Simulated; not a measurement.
# Rb4Ge2As4, LDA: a self-consistent calculation at fixed positions

Program: an electronic-structure code (development build), plane waves with its own PAW datasets. The cell is a known structure type with other elements put in, then strained and with its atoms displaced. It was generated, and needn't be a real material.

## Input

Lengths are in Å, energies in eV and positions fractional. Keys for the starting density, mixing and convergence are left out.

```yaml
crystal:
  lattice:
    - [-0.026048, -0.285263, 6.752269]
    - [6.814757, -3.557565, 3.502784]
    - [6.906038, 3.680939, -3.55566]
  atoms:
    - { symbol: Rb, position: [0.34436, 0.019872, 0.706957] }
    - { symbol: Rb, position: [0.692389, 0.956996, 0.314689] }
    - { symbol: Rb, position: [0.163552, 0.692699, 0.020877] }
    - { symbol: Rb, position: [0.832531, 0.308647, 0.975851] }
    - { symbol: Ge, position: [0.216043, 0.509723, 0.487477] }
    - { symbol: Ge, position: [0.704021, 0.526831, 0.483885] }
    - { symbol: As, position: [0.373564, 0.786066, 0.459261] }
    - { symbol: As, position: [0.70202, 0.195939, 0.598862] }
    - { symbol: As, position: [0.186265, 0.412034, 0.786425] }
    - { symbol: As, position: [0.824736, 0.570471, 0.21302] }
kpoints:
  mp_grid: { grid: [4, 3, 3], shift: [0.0, 0.0, 0.5] }
magnetization:
  spin_polarized: false
scf:
  occupations: { method: gaussian, width: 0.0138 }
  lower_state_search: "off"
hamiltonian:
  pseudopotentials: { kind: paw }
  xc: lda
basis:
  ecutwfc: 420
```

## Result

- Free energy: -40211.7628 eV per cell, -4021.1763 eV per atom (its zero depends on the PAW datasets)
- Energy extrapolated to zero smearing: -40211.7628 eV per cell
- Valence electrons: 124
- k-points at the start of the run: 19
- Spin: not polarised

Electrons near each atom are the smooth valence density's integral over a sphere (radii in Å: Rb 1.40, Ge 1.40, As 1.40). The spheres may overlap, only waves up to 11 Å⁻¹ are summed, and the values aren't ionic charges.

| Atom | Electrons |
|---|---|
| Rb 1 | 7.47 |
| Rb 2 | 7.48 |
| Rb 3 | 7.47 |
| Rb 4 | 7.47 |
| Ge 5 | 12.88 |
| Ge 6 | 13.00 |
| As 7 | 14.09 |
| As 8 | 13.93 |
| As 9 | 14.00 |
| As 10 | 14.03 |

Long-wave Fourier components of the smooth valence density, as its integral over the cell times exp(-iG·r), in electrons:

| h k l | d, Å | Re | Im |
|---|---|---|---|
| 0 1 1 | 6.859 | 31.8 | -0.81 |
| 0 0 1 | 6.233 | -33.6 | 2.71 |
| 0 1 0 | 6.144 | -32.2 | 2.99 |
| 1 0 -1 | 6.060 | 0.91 | 0.13 |
| 1 1 0 | 6.029 | -4.01 | -3.35 |
| 1 1 -1 | 5.052 | 2.75 | -0.01 |
| 1 0 0 | 4.635 | -2.20 | 3.18 |
| 1 0 -2 | 4.103 | -23.9 | -2.14 |
| 1 2 0 | 4.034 | 26.8 | -1.18 |
| 1 1 1 | 3.854 | -19.8 | 6.28 |
| 0 1 2 | 3.849 | -21.1 | 4.53 |
| 1 -1 -1 | 3.827 | 19.9 | -3.54 |
| 1 -1 -2 | 3.794 | -0.41 | -1.60 |
| 0 2 1 | 3.786 | -22.3 | -0.35 |

This state isn't known to be the ground state.
